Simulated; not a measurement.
# Ge4V2, r2SCANh: a self-consistent calculation at fixed positions

Program: an electronic-structure code (development build), plane waves with its own PAW datasets. The cell is a known structure type with other elements put in, then strained and with its atoms displaced. It was generated, and needn't be a real material.

## Input

Lengths are in Å, energies in eV and positions fractional. Keys for the starting density, mixing and convergence are left out.

```yaml
crystal:
  lattice:
    - [-2.976502, 3.072807, 2.591342]
    - [3.058694, -2.970944, 2.56847]
    - [2.924457, 2.918899, -2.472903]
  atoms:
    - { symbol: Ge, position: [0.655495, 0.15877, 0.818871] }
    - { symbol: Ge, position: [0.155576, 0.358964, 0.517335] }
    - { symbol: Ge, position: [0.359216, 0.855028, 0.20191] }
    - { symbol: Ge, position: [0.85056, 0.66532, 0.509053] }
    - { symbol: V, position: [0.250889, 0.247281, 0.009668], spin: 2.0 }
    - { symbol: V, position: [0.759041, 0.747757, 0.000548], spin: -2.0 }
kpoints:
  mp_grid: { grid: [5, 5, 4], shift: [0, 0, 0] }
magnetization:
  spin_polarized: true
scf:
  occupations: { method: fermi_dirac }
hamiltonian:
  pseudopotentials: { kind: paw }
  xc: r2scanh
basis:
  ecutwfc: 500
```

## Result

- Free energy: -23042.4863 eV per cell, -3840.4144 eV per atom (its zero depends on the PAW datasets)
- Energy extrapolated to zero smearing: -23042.4485 eV per cell
- Valence electrons: 82
- k-points at the start of the run: 51
- Spin: collinear
- Total spin moment of the cell: about 0.1 μB

Electrons near each atom are the smooth valence density's integral over a sphere (radii in Å: Ge 1.40, V 1.40). The spheres may overlap, only waves up to 11 Å⁻¹ are summed, and the values aren't ionic charges. The spin moments are the program's own, from other spheres that don't overlap.

| Atom | Electrons | Spin moment, μB |
|---|---|---|
| Ge 1 | 13.12 | 0.00 |
| Ge 2 | 13.12 | -0.02 |
| Ge 3 | 13.10 | 0.00 |
| Ge 4 | 13.18 | 0.02 |
| V 5 | 12.55 | 1.11 |
| V 6 | 12.55 | -1.04 |

Long-wave Fourier components of the smooth valence density, as its integral over the cell times exp(-iG·r), in electrons:

| h k l | d, Å | Re | Im |
|---|---|---|---|
| 1 -1 0 | 4.271 | 5.53 | -0.46 |
| 0 0 1 | 4.193 | 5.91 | 0.70 |
| 1 0 0 | 3.986 | 0.04 | 0.36 |
| 0 1 0 | 3.969 | 0.21 | 0.41 |
| 1 0 -1 | 3.843 | -0.26 | -0.60 |
| 0 1 -1 | 3.832 | 0.51 | -0.16 |
| 1 -1 1 | 2.994 | 3.05 | -0.68 |
| 1 -1 -1 | 2.990 | 3.23 | -1.58 |
| 1 1 -1 | 2.577 | 20.7 | -0.90 |
| 1 0 1 | 2.412 | -25.4 | 2.75 |
| 2 -1 0 | 2.411 | 27.2 | 0.05 |
| 0 1 1 | 2.407 | 25.6 | -3.34 |
| 1 -2 0 | 2.399 | -25.7 | -2.52 |
| 2 -1 -1 | 2.377 | -23.3 | -2.11 |

This state isn't known to be the ground state.
